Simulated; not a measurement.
# Cr2I6Pt, PBE: a self-consistent calculation at fixed positions

Program: an electronic-structure code (development build), plane waves with its own PAW datasets. The cell is a known structure type with other elements put in, then strained and with its atoms displaced. It was generated, and needn't be a real material.

## Input

Lengths are in Å, energies in eV and positions fractional. Keys for the starting density, mixing and convergence are left out.

```yaml
crystal:
  lattice:
    - [-0.041095, 5.312391, 5.488199]
    - [5.131742, 0.061901, 5.385203]
    - [5.138716, 5.216369, 0.054927]
  atoms:
    - { symbol: Cr, position: [0.251235, 0.259402, 0.25168] }
    - { symbol: Cr, position: [0.764197, 0.742765, 0.751837] }
    - { symbol: I, position: [0.221428, 0.236847, 0.7702] }
    - { symbol: I, position: [0.762834, 0.764506, 0.241383] }
    - { symbol: I, position: [0.765107, 0.239106, 0.252261] }
    - { symbol: I, position: [0.26199, 0.744718, 0.77365] }
    - { symbol: I, position: [0.242694, 0.76204, 0.234744] }
    - { symbol: I, position: [0.765731, 0.242866, 0.747081] }
    - { symbol: Pt, position: [0.980447, 0.012157, 0.982215] }
kpoints:
  mp_grid: { grid: [3, 3, 3], shift: [0.5, 0.5, 0.5] }
magnetization:
  spin_polarized: false
scf:
  occupations: { method: fermi_dirac }
  lower_state_search: "off"
hamiltonian:
  pseudopotentials: { kind: paw }
  xc: pbe
basis:
  ecutwfc: 420
```

## Result

- Free energy: -64343.9347 eV per cell, -7149.3261 eV per atom (its zero depends on the PAW datasets)
- Energy extrapolated to zero smearing: -64343.3572 eV per cell
- Valence electrons: 148
- k-points at the start of the run: 14
- Spin: not polarised

Electrons near each atom are the smooth valence density's integral over a sphere (radii in Å: Cr 1.40, I 1.40, Pt 1.40). The spheres may overlap, only waves up to 11 Å⁻¹ are summed, and the values aren't ionic charges.

| Atom | Electrons |
|---|---|
| Cr 1 | 12.50 |
| Cr 2 | 12.50 |
| I 3 | 15.13 |
| I 4 | 15.13 |
| I 5 | 15.12 |
| I 6 | 15.16 |
| I 7 | 15.08 |
| I 8 | 15.25 |
| Pt 9 | 17.55 |

Long-wave Fourier components of the smooth valence density, as its integral over the cell times exp(-iG·r), in electrons:

| h k l | d, Å | Re | Im |
|---|---|---|---|
| 1 0 0 | 6.168 | 22.9 | 1.97 |
| 1 1 1 | 6.103 | 23.2 | 2.22 |
| 0 0 1 | 6.022 | 21.3 | 1.51 |
| 0 1 0 | 6.013 | 19.1 | -1.17 |
| 1 1 0 | 5.407 | 20.2 | -1.36 |
| 1 0 1 | 5.232 | 18.5 | -0.20 |
| 0 1 1 | 5.155 | 19.1 | 1.83 |
| 2 1 1 | 3.817 | 9.68 | -4.67 |
| 1 0 -1 | 3.748 | 10.4 | -4.52 |
| 1 2 1 | 3.715 | 10.3 | 0.94 |
| 0 1 -1 | 3.705 | 9.84 | 1.76 |
| 1 -1 0 | 3.684 | 9.72 | 6.40 |
| 1 1 2 | 3.660 | 9.96 | 4.02 |
| 2 1 0 | 3.273 | 5.47 | 1.17 |

This state isn't known to be the ground state.
